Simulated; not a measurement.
# Pr2O6N2, r2SCAN: a self-consistent calculation at fixed positions

Program: an electronic-structure code (development build), plane waves with its own PAW datasets. The cell is a known structure type with other elements put in, then strained and with its atoms displaced. It was generated, and needn't be a real material.

## Input

Lengths are in Å, energies in eV and positions fractional. Keys for the starting density, mixing and convergence are left out.

```yaml
crystal:
  lattice:
    - [5.372321, -0.047446, 0.050537]
    - [-0.043377, 4.849643, -0.056343]
    - [0.042788, -0.052178, 4.622135]
  atoms:
    - { symbol: Pr, position: [0.990419, 0.507299, 0.600799] }
    - { symbol: Pr, position: [0.497674, 0.0034, 0.385428] }
    - { symbol: O, position: [0.992499, 0.000267, 0.265006] }
    - { symbol: O, position: [0.494709, 0.503801, 0.740624] }
    - { symbol: O, position: [0.197052, 0.003813, 0.858572] }
    - { symbol: O, position: [0.800679, 0.997528, 0.869449] }
    - { symbol: O, position: [0.689289, 0.500591, 0.129284] }
    - { symbol: O, position: [0.294157, 0.509017, 0.121402] }
    - { symbol: "N", position: [0.008666, 0.004565, 0.994968] }
    - { symbol: "N", position: [0.500955, 0.502248, 9.7e-05] }
kpoints:
  mp_grid: { grid: [4, 4, 4], shift: [0.0, 0.0, 0.5] }
magnetization:
  spin_polarized: true
scf:
  occupations: { method: fermi_dirac, width: 0.0214 }
hamiltonian:
  pseudopotentials: { kind: paw }
  xc: r2scan
basis:
  ecutwfc: 500
```

## Result

- Free energy: -18072.4692 eV per cell, -1807.2469 eV per atom (its zero depends on the PAW datasets)
- Energy extrapolated to zero smearing: -18072.4688 eV per cell
- Valence electrons: 72
- k-points at the start of the run: 32
- Spin: collinear
- Total spin moment of the cell: about 4.0 μB

Electrons near each atom are the smooth valence density's integral over a sphere (radii in Å: Pr 1.40, O 0.95, N 1.02). The spheres may overlap, only waves up to 11 Å⁻¹ are summed, and the values aren't ionic charges. The spin moments are the program's own, from other spheres that don't overlap.

| Atom | Electrons | Spin moment, μB |
|---|---|---|
| Pr 1 | 10.47 | 2.61 |
| Pr 2 | 10.47 | 2.60 |
| O 3 | 6.09 | -0.06 |
| O 4 | 6.21 | -0.06 |
| O 5 | 6.24 | -0.08 |
| O 6 | 6.06 | -0.07 |
| O 7 | 6.25 | -0.07 |
| O 8 | 6.13 | -0.07 |
| N 9 | 7.13 | -0.22 |
| N 10 | 7.44 | -0.22 |

Long-wave Fourier components of the smooth valence density, as its integral over the cell times exp(-iG·r), in electrons:

| h k l | d, Å | Re | Im |
|---|---|---|---|
| 1 0 0 | 5.371 | -0.05 | 0.17 |
| 0 1 0 | 4.848 | 0.02 | 0.56 |
| 0 0 1 | 4.621 | 7.76 | 0.03 |
| 1 -1 0 | 3.631 | 8.60 | -0.24 |
| 1 1 0 | 3.568 | 8.77 | -0.02 |
| 1 0 1 | 3.535 | -0.40 | 3.22 |
| 1 0 -1 | 3.471 | -1.00 | -4.00 |
| 0 1 -1 | 3.383 | -0.12 | 3.79 |
| 0 1 1 | 3.308 | -0.42 | -3.66 |
| 1 -1 1 | 2.896 | 17.7 | 1.96 |
| 1 1 -1 | 2.830 | 16.7 | -0.14 |
| 1 1 1 | 2.818 | 17.3 | 0.45 |
| 1 -1 -1 | 2.815 | 16.5 | 0.19 |
| 2 0 0 | 2.686 | 10.0 | 0.29 |

This state isn't known to be the ground state. An open f shell has many self-consistent states, and a run often ends in a higher one.
